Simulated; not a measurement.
# BaCNF2, a composed functional: a self-consistent calculation at fixed positions

Program: an electronic-structure code (development build), plane waves with its own PAW datasets. The system is an isolated atom, molecule or cluster in a periodic box.

## Input

Lengths are in Å, energies in eV and positions fractional. Keys for the starting density, mixing and convergence are left out.

```yaml
crystal:
  lattice:
    - [15.527808, 0.0, 0.0]
    - [0.0, 15.977425, 0.0]
    - [0.0, 0.0, 12.767725]
  atoms:
    - { symbol: Ba, position: [0.474704928, 0.518217572, 0.577441252] }
    - { symbol: C, position: [0.600728249, 0.395591407, 0.539730678] }
    - { symbol: "N", position: [0.652551465, 0.337671066, 0.530980231] }
    - { symbol: F, position: [0.347448535, 0.501436004, 0.422558748] }
    - { symbol: F, position: [0.53233429, 0.662328934, 0.545025303] }
kpoints:
  mp_grid: { grid: [1, 1, 1], shift: [0.0, 0.0, 0.0] }
magnetization:
  spin_polarized: false
scf:
  occupations: { method: gaussian, width: 0.0983 }
  lower_state_search: "off"
hamiltonian:
  pseudopotentials: { kind: paw }
  xc: { exchange: rpw86, correlation: pbe }
total_charge: -1
basis:
  ecutwfc: 420
```

## Result

- Free energy: -8283.4302 eV per cell, -1656.6860 eV per atom (its zero depends on the PAW datasets)
- Energy extrapolated to zero smearing: -8283.4302 eV per cell
- Valence electrons: 34
- k-points at the start of the run: 1
- Spin: not polarised

Electrons near each atom are the smooth valence density's integral over a sphere (radii in Å: Ba 1.40, C 1.06, N 1.02, F 0.96). The spheres may overlap, only waves up to 11 Å⁻¹ are summed, and the values aren't ionic charges.

| Atom | Electrons |
|---|---|
| Ba 1 | 7.30 |
| C 2 | 4.31 |
| N 3 | 5.07 |
| F 4 | 6.60 |
| F 5 | 6.62 |

Long-wave Fourier components of the smooth valence density, as its integral over the cell times exp(-iG·r), in electrons:

| h k l | d, Å | Re | Im |
|---|---|---|---|
| 0 1 0 | 15.977 | -26.2 | 0.41 |
| 1 0 0 | 15.528 | -26.6 | 0.76 |
| 0 0 1 | 12.768 | -30.5 | 4.52 |
| 1 1 0 | 11.135 | 24.4 | -0.12 |
| 1 -1 0 | 11.135 | 16.4 | 5.20 |
| 0 1 1 | 9.974 | 22.5 | -2.92 |
| 0 1 -1 | 9.974 | 23.9 | 2.39 |
| 1 0 1 | 9.862 | 19.8 | -6.47 |
| 1 0 -1 | 9.862 | 28.0 | 3.81 |
| 1 1 1 | 8.392 | -17.3 | 4.88 |
| 1 1 -1 | 8.392 | -26.4 | -3.69 |
| 1 -1 1 | 8.392 | -12.0 | -1.35 |
| 1 -1 -1 | 8.392 | -16.5 | -7.03 |
| 0 2 0 | 7.989 | 10.2 | -0.14 |

This state isn't known to be the ground state.
